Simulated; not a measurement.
# TbTaSr2O6, r2SCAN: a self-consistent calculation at fixed positions

Program: an electronic-structure code (development build), plane waves with its own PAW datasets. The cell is a known structure type with other elements put in, at an estimated volume. It was generated, and needn't be a real material.

## Input

Lengths are in Å, energies in eV and positions fractional. Keys for the starting density, mixing and convergence are left out.

```yaml
crystal:
  lattice:
    - [0.0, 4.30276697, 4.30276697]
    - [4.30276697, 0.0, 4.30276697]
    - [4.30276697, 4.30276697, 0.0]
  atoms:
    - { symbol: Tb, position: [0.0, 0.0, 0.0], spin: 6.0 }
    - { symbol: Ta, position: [0.5, 0.5, 0.5] }
    - { symbol: Sr, position: [0.25, 0.25, 0.25] }
    - { symbol: Sr, position: [0.75, 0.75, 0.75] }
    - { symbol: O, position: [0.731246546, 0.268753454, 0.268753454] }
    - { symbol: O, position: [0.268753454, 0.731246546, 0.731246546] }
    - { symbol: O, position: [0.268753454, 0.731246546, 0.268753454] }
    - { symbol: O, position: [0.731246546, 0.268753454, 0.731246546] }
    - { symbol: O, position: [0.268753454, 0.268753454, 0.731246546] }
    - { symbol: O, position: [0.731246546, 0.731246546, 0.268753454] }
kpoints:
  mp_grid: { grid: [4, 4, 4], shift: [0.0, 0.0, 0.0] }
magnetization:
  spin_polarized: true
scf:
  occupations: { method: fermi_dirac }
hamiltonian:
  pseudopotentials: { kind: paw }
  xc: r2scan
basis:
  ecutwfc: 500
```

## Result

- Free energy: -30440.6347 eV per cell, -3044.0635 eV per atom (its zero depends on the PAW datasets)
- Energy extrapolated to zero smearing: -30440.6340 eV per cell
- Valence electrons: 88
- k-points at the start of the run: 8
- Spin: collinear
- Total spin moment of the cell: about 6.0 μB

Electrons near each atom are the smooth valence density's integral over a sphere (radii in Å: Tb 1.40, Ta 1.40, Sr 1.40, O 0.95). The spheres may overlap, only waves up to 11 Å⁻¹ are summed, and the values aren't ionic charges. The spin moments are the program's own, from other spheres that don't overlap.

| Atom | Electrons | Spin moment, μB |
|---|---|---|
| Tb 1 | 16.80 | 5.89 |
| Ta 2 | 11.84 | 0.00 |
| Sr 3 | 7.89 | 0.00 |
| Sr 4 | 7.89 | 0.00 |
| O 5 | 5.73 | 0.00 |
| O 6 | 5.73 | 0.00 |
| O 7 | 5.73 | 0.00 |
| O 8 | 5.73 | 0.00 |
| O 9 | 5.73 | 0.00 |
| O 10 | 5.73 | 0.00 |

Long-wave Fourier components of the smooth valence density, as the integral over the cell of the density times exp(-iG·r), in electrons:

| h k l | d, Å | Re | Im |
|---|---|---|---|
| 0 0 1 | 4.968 | 1.73 | 0.00 |
| 0 1 0 | 4.968 | 1.73 | 0.00 |
| 1 0 0 | 4.968 | 1.73 | 0.00 |
| 1 1 1 | 4.968 | 1.73 | 0.00 |
| 0 1 1 | 4.303 | 21.4 | 0.00 |
| 1 0 1 | 4.303 | 21.4 | 0.00 |
| 1 1 0 | 4.303 | 21.4 | 0.00 |
| 0 1 -1 | 3.042 | 18.7 | 0.00 |
| 1 0 -1 | 3.042 | 18.7 | 0.00 |
| 1 1 2 | 3.042 | 18.7 | 0.00 |
| 1 2 1 | 3.042 | 18.7 | 0.00 |
| 1 -1 0 | 3.042 | 18.7 | 0.00 |
| 2 1 1 | 3.042 | 18.7 | 0.00 |
| 0 1 2 | 2.595 | 5.80 | 0.00 |

This state isn't known to be the ground state. An open f shell has many self-consistent states, and a run often ends in a higher one.
